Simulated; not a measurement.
# Si4Tm4Cu4, a composed functional: a self-consistent calculation at fixed positions

Program: an electronic-structure code (development build), plane waves with its own PAW datasets. The cell is strained, with displaced atoms. It was generated, and needn't be a real material.

## Input

Lengths are in Å, energies in eV and positions fractional. Keys for the starting density, mixing and convergence are left out.

```yaml
crystal:
  lattice:
    - [6.069447, 3.526023, 0.009611]
    - [-2.006304, 3.496847, 0.013836]
    - [-0.003664, 0.025601, 7.062003]
  atoms:
    - { symbol: Si, position: [0.187742, 0.485701, 0.754388] }
    - { symbol: Si, position: [0.667118, 0.983628, 0.785886] }
    - { symbol: Si, position: [0.370057, 0.932213, 0.261062] }
    - { symbol: Si, position: [0.875296, 0.510044, 0.25601] }
    - { symbol: Tm, position: [0.994362, 0.983267, 0.006127] }
    - { symbol: Tm, position: [0.495549, 0.451372, 0.97184] }
    - { symbol: Tm, position: [0.999451, 0.036505, 0.497839] }
    - { symbol: Tm, position: [0.51207, 0.510035, 0.49637] }
    - { symbol: Cu, position: [0.141782, 0.484283, 0.268979] }
    - { symbol: Cu, position: [0.675469, 0.968104, 0.253177] }
    - { symbol: Cu, position: [0.352843, 0.954836, 0.703564] }
    - { symbol: Cu, position: [0.823268, 0.52808, 0.754551] }
kpoints:
  mp_grid: { grid: [3, 5, 3], shift: [0.0, 0.5, 0.0] }
magnetization:
  spin_polarized: false
scf:
  occupations: { method: cold, width: 0.0203 }
  lower_state_search: "off"
hamiltonian:
  pseudopotentials: { kind: paw }
  xc: { exchange: rpw86, correlation: pbe }
basis:
  ecutwfc: 420
```

## Result

- Free energy: -81124.1641 eV per cell, -6760.3470 eV per atom (its zero depends on the PAW datasets)
- Energy extrapolated to zero smearing: -81124.1649 eV per cell
- Valence electrons: 184
- k-points at the start of the run: 23
- Spin: not polarised

Electrons near each atom are the smooth valence density's integral over a sphere (radii in Å: Si 1.40, Tm 1.40, Cu 1.40). The spheres may overlap, only waves up to 11 Å⁻¹ are summed, and the values aren't ionic charges.

| Atom | Electrons |
|---|---|
| Si 1 | 3.60 |
| Si 2 | 3.87 |
| Si 3 | 3.67 |
| Si 4 | 4.35 |
| Tm 5 | 21.00 |
| Tm 6 | 21.07 |
| Tm 7 | 21.05 |
| Tm 8 | 21.13 |
| Cu 9 | 19.18 |
| Cu 10 | 18.97 |
| Cu 11 | 19.02 |
| Cu 12 | 18.92 |

Long-wave Fourier components of the smooth valence density, as its integral over the cell times exp(-iG·r), in electrons:

| h k l | d, Å | Re | Im |
|---|---|---|---|
| 0 0 1 | 7.062 | -7.03 | 1.43 |
| 1 0 0 | 7.019 | 0.09 | 5.39 |
| 1 0 1 | 4.985 | 2.21 | -4.85 |
| 1 0 -1 | 4.972 | 1.93 | 14.4 |
| 0 1 0 | 4.031 | -0.55 | 3.53 |
| 0 0 2 | 3.531 | 1.93 | 3.79 |
| 0 1 1 | 3.511 | -5.15 | -5.71 |
| 2 0 0 | 3.510 | 40.2 | 0.06 |
| 1 1 0 | 3.504 | 28.0 | -1.82 |
| 0 1 -1 | 3.491 | 2.05 | 2.59 |
| 1 -1 0 | 3.488 | 34.0 | 2.89 |
| 1 0 2 | 3.158 | -5.82 | -4.10 |
| 1 0 -2 | 3.151 | 4.92 | -3.56 |
| 1 1 1 | 3.148 | 44.1 | 23.3 |

This state isn't known to be the ground state.
